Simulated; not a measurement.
# V4Si2O8, a composed functional: a self-consistent calculation at fixed positions

Program: an electronic-structure code (development build), plane waves with its own PAW datasets. The cell is a known structure type with other elements put in, at an estimated volume. It was generated, and needn't be a real material.

## Input

Lengths are in Å, energies in eV and positions fractional. Keys for the starting density, mixing and convergence are left out.

```yaml
crystal:
  lattice:
    - [0.0, 4.19887038, 4.19887038]
    - [4.19887038, 0.0, 4.19887038]
    - [4.19887038, 4.19887038, 0.0]
  atoms:
    - { symbol: V, position: [0.625, 0.625, 0.625] }
    - { symbol: V, position: [0.125, 0.625, 0.625] }
    - { symbol: V, position: [0.625, 0.625, 0.125] }
    - { symbol: V, position: [0.625, 0.125, 0.625] }
    - { symbol: Si, position: [0.0, 0.0, 0.0] }
    - { symbol: Si, position: [0.25, 0.25, 0.25] }
    - { symbol: O, position: [0.3678, 0.3678, 0.3678] }
    - { symbol: O, position: [0.3534, 0.8822, 0.8822] }
    - { symbol: O, position: [0.3678, 0.3678, 0.8966] }
    - { symbol: O, position: [0.8822, 0.3534, 0.8822] }
    - { symbol: O, position: [0.8966, 0.3678, 0.3678] }
    - { symbol: O, position: [0.8822, 0.8822, 0.8822] }
    - { symbol: O, position: [0.3678, 0.8966, 0.3678] }
    - { symbol: O, position: [0.8822, 0.8822, 0.3534] }
kpoints:
  mp_grid: { grid: [4, 4, 4], shift: [0.0, 0.0, 0.0] }
magnetization:
  spin_polarized: false
scf:
  occupations: { method: fermi_dirac }
  lower_state_search: "off"
hamiltonian:
  pseudopotentials: { kind: paw }
  xc: { exchange: { slater: 0.8, pbe: 0.2 }, correlation: pbe }
basis:
  ecutwfc: 420
```

## Result

- Free energy: -17031.4134 eV per cell, -1216.5295 eV per atom (its zero depends on the PAW datasets)
- Energy extrapolated to zero smearing: -17031.2757 eV per cell
- Valence electrons: 108
- k-points at the start of the run: 8
- Spin: not polarised

Electrons near each atom are the smooth valence density's integral over a sphere (radii in Å: V 1.40, Si 1.40, O 0.95). The spheres may overlap, only waves up to 11 Å⁻¹ are summed, and the values aren't ionic charges.

| Atom | Electrons |
|---|---|
| V 1 | 12.30 |
| V 2 | 12.30 |
| V 3 | 12.30 |
| V 4 | 12.30 |
| Si 5 | 5.87 |
| Si 6 | 5.87 |
| O 7 | 5.72 |
| O 8 | 5.72 |
| O 9 | 5.72 |
| O 10 | 5.72 |
| O 11 | 5.72 |
| O 12 | 5.72 |
| O 13 | 5.72 |
| O 14 | 5.72 |

Long-wave Fourier components of the smooth valence density, as its integral over the cell times exp(-iG·r), in electrons:

| h k l | d, Å | Re | Im |
|---|---|---|---|
| 0 0 1 | 4.848 | -10.8 | 10.8 |
| 0 1 0 | 4.848 | -10.8 | 10.8 |
| 1 0 0 | 4.848 | -10.8 | 10.8 |
| 1 1 1 | 4.848 | -10.8 | -10.8 |
| 0 1 -1 | 2.969 | 2.09 | 0.00 |
| 1 0 -1 | 2.969 | 2.09 | 0.00 |
| 1 1 2 | 2.969 | 2.09 | 0.00 |
| 1 2 1 | 2.969 | 2.09 | 0.00 |
| 1 -1 0 | 2.969 | 2.09 | 0.00 |
| 2 1 1 | 2.969 | 2.09 | 0.00 |
| 0 1 2 | 2.532 | 11.3 | 11.3 |
| 0 2 1 | 2.532 | 11.3 | 11.3 |
| 1 0 2 | 2.532 | 11.3 | 11.3 |
| 1 2 2 | 2.532 | 11.3 | -11.3 |

This state isn't known to be the ground state.
